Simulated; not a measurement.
# Pt8Al4Ca8, a composed functional: a self-consistent calculation at fixed positions

Program: an electronic-structure code (development build), plane waves with its own PAW datasets. The cell is disordered. It was generated, and needn't be a real material.

## Input

Lengths are in Å, energies in eV and positions fractional. Keys for the starting density, mixing and convergence are left out.

```yaml
crystal:
  lattice:
    - [7.706293, 0.061364, -0.278029]
    - [1.586423, 7.506758, 0.79231]
    - [0.397906, -1.938599, 7.350531]
  atoms:
    - { symbol: Pt, position: [0.832521, 0.499412, 0.155841] }
    - { symbol: Pt, position: [0.15132, 0.39064, 0.741952] }
    - { symbol: Pt, position: [0.494356, 0.675743, 0.631217] }
    - { symbol: Pt, position: [0.298296, 0.904738, 0.235184] }
    - { symbol: Pt, position: [0.735316, 0.876303, 0.656864] }
    - { symbol: Pt, position: [0.48458, 0.51084, 0.249698] }
    - { symbol: Pt, position: [0.476273, 0.913023, 0.918856] }
    - { symbol: Pt, position: [0.622557, 0.785003, 0.341548] }
    - { symbol: Al, position: [0.698752, 0.19051, 0.570446] }
    - { symbol: Al, position: [0.885628, 0.93658, 0.366403] }
    - { symbol: Al, position: [0.972878, 0.129084, 0.742249] }
    - { symbol: Al, position: [0.40486, 0.383546, 0.523219] }
    - { symbol: Ca, position: [0.008148, 0.25466, 0.419903] }
    - { symbol: Ca, position: [0.173087, 0.195633, 0.037497] }
    - { symbol: Ca, position: [0.159494, 0.606367, 0.076367] }
    - { symbol: Ca, position: [0.368044, 0.046891, 0.591448] }
    - { symbol: Ca, position: [0.550167, 0.132662, 0.234791] }
    - { symbol: Ca, position: [0.518345, 0.406983, 0.870915] }
    - { symbol: Ca, position: [0.094073, 0.638162, 0.487276] }
    - { symbol: Ca, position: [0.881541, 0.934659, 0.998163] }
kpoints:
  mp_grid: { grid: [3, 3, 3], shift: [0.5, 0.0, 0.0] }
magnetization:
  spin_polarized: false
scf:
  occupations: { method: fermi_dirac, width: 0.0737 }
  lower_state_search: "off"
hamiltonian:
  pseudopotentials: { kind: paw }
  xc:
    exchange: { pbe: { weight: 1.0, kappa: 0.937, mu: 0.1384 } }
    correlation: pbesol
basis:
  ecutwfc: 420
```

## Result

- Free energy: -115783.3363 eV per cell, -5789.1668 eV per atom (its zero depends on the PAW datasets)
- Energy extrapolated to zero smearing: -115783.2531 eV per cell
- Valence electrons: 236
- k-points at the start of the run: 14
- Spin: not polarised

Electrons near each atom are the smooth valence density's integral over a sphere (radii in Å: Pt 1.40, Al 1.40, Ca 1.40). The spheres may overlap, only waves up to 11 Å⁻¹ are summed, and the values aren't ionic charges.

| Atom | Electrons |
|---|---|
| Pt 1 | 16.84 |
| Pt 2 | 17.08 |
| Pt 3 | 17.02 |
| Pt 4 | 16.96 |
| Pt 5 | 17.09 |
| Pt 6 | 17.04 |
| Pt 7 | 16.94 |
| Pt 8 | 17.14 |
| Al 9 | 2.44 |
| Al 10 | 2.32 |
| Al 11 | 2.16 |
| Al 12 | 2.53 |
| Ca 13 | 8.68 |
| Ca 14 | 8.66 |
| Ca 15 | 8.66 |
| Ca 16 | 8.74 |
| Ca 17 | 8.77 |
| Ca 18 | 8.57 |
| Ca 19 | 8.53 |
| Ca 20 | 8.56 |

Long-wave Fourier components of the smooth valence density, as its integral over the cell times exp(-iG·r), in electrons:

| h k l | d, Å | Re | Im |
|---|---|---|---|
| 1 0 0 | 7.532 | -40.2 | -6.16 |
| 0 0 1 | 7.532 | -2.85 | -16.8 |
| 0 1 0 | 7.463 | -1.95 | 30.9 |
| 1 1 0 | 5.979 | -34.1 | -26.1 |
| 0 1 -1 | 5.731 | -7.47 | -21.6 |
| 1 0 1 | 5.452 | 11.2 | -3.59 |
| 1 0 -1 | 5.208 | 1.44 | -11.0 |
| 0 1 1 | 4.956 | 7.17 | -5.03 |
| 1 1 -1 | 4.875 | 24.7 | 20.5 |
| 1 -1 0 | 4.812 | 4.80 | 35.9 |
| 1 1 1 | 4.512 | -18.0 | -17.8 |
| 1 -1 1 | 4.301 | -44.1 | -8.68 |
| 1 -1 -1 | 3.847 | 22.9 | -32.9 |
| 2 0 0 | 3.766 | 19.1 | -10.1 |

This state isn't known to be the ground state.
